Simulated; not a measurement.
# La2Zn8, PBE: a self-consistent calculation at fixed positions

Program: an electronic-structure code (development build), plane waves with its own PAW datasets. The cell is strained, with displaced atoms. It was generated, and needn't be a real material.

## Input

Lengths are in Å, energies in eV and positions fractional. Keys for the starting density, mixing and convergence are left out.

```yaml
crystal:
  lattice:
    - [3.04436, 5.016646, 0.041472]
    - [3.068136, -5.031263, 0.095512]
    - [-0.132274, 0.032083, -5.856383]
  atoms:
    - { symbol: La, position: [0.724114, 0.254698, 0.766778] }
    - { symbol: La, position: [0.263995, 0.742427, 0.2436] }
    - { symbol: Zn, position: [0.137169, 0.837066, 0.750522] }
    - { symbol: Zn, position: [0.856959, 0.155901, 0.248516] }
    - { symbol: Zn, position: [0.38809, 0.618248, 0.739507] }
    - { symbol: Zn, position: [0.608481, 0.390058, 0.251873] }
    - { symbol: Zn, position: [0.207064, 0.209906, 0.99561] }
    - { symbol: Zn, position: [0.777726, 0.78158, 0.503735] }
    - { symbol: Zn, position: [0.772244, 0.773406, 0.993769] }
    - { symbol: Zn, position: [0.235905, 0.228611, 0.508904] }
kpoints:
  mp_grid: { grid: [4, 4, 3], shift: [0.5, 0.0, 0.0] }
magnetization:
  spin_polarized: false
scf:
  occupations: { method: fermi_dirac }
  lower_state_search: "off"
hamiltonian:
  pseudopotentials: { kind: paw }
  xc: pbe
basis:
  ecutwfc: 420
```

## Result

- Free energy: -39055.1483 eV per cell, -3905.5148 eV per atom (its zero depends on the PAW datasets)
- Energy extrapolated to zero smearing: -39055.0291 eV per cell
- Valence electrons: 118
- k-points at the start of the run: 24
- Spin: not polarised

Electrons near each atom are the smooth valence density's integral over a sphere (radii in Å: La 1.40, Zn 1.40). The spheres may overlap, only waves up to 11 Å⁻¹ are summed, and the values aren't ionic charges.

| Atom | Electrons |
|---|---|
| La 1 | 8.24 |
| La 2 | 8.22 |
| Zn 3 | 11.65 |
| Zn 4 | 11.59 |
| Zn 5 | 11.58 |
| Zn 6 | 11.54 |
| Zn 7 | 11.49 |
| Zn 8 | 11.47 |
| Zn 9 | 11.51 |
| Zn 10 | 11.47 |

Long-wave Fourier components of the smooth valence density, as its integral over the cell times exp(-iG·r), in electrons:

| h k l | d, Å | Re | Im |
|---|---|---|---|
| 0 0 1 | 5.852 | 0.51 | 1.52 |
| 0 1 0 | 5.229 | 2.55 | 0.77 |
| 1 0 0 | 5.209 | 2.33 | 0.17 |
| 1 -1 0 | 5.024 | 23.9 | -0.24 |
| 0 1 -1 | 3.987 | 18.2 | -0.85 |
| 1 0 -1 | 3.956 | -13.8 | 0.92 |
| 1 -1 1 | 3.832 | 0.33 | 0.60 |
| 1 0 1 | 3.829 | 17.7 | 1.30 |
| 0 1 1 | 3.817 | -15.8 | -0.17 |
| 1 -1 -1 | 3.792 | -2.16 | -0.79 |
| 1 1 0 | 3.054 | 10.1 | 0.18 |
| 1 -2 0 | 2.942 | 0.72 | 0.95 |
| 2 -1 0 | 2.931 | 0.14 | 0.50 |
| 0 0 2 | 2.926 | -7.40 | -0.73 |

This state isn't known to be the ground state.
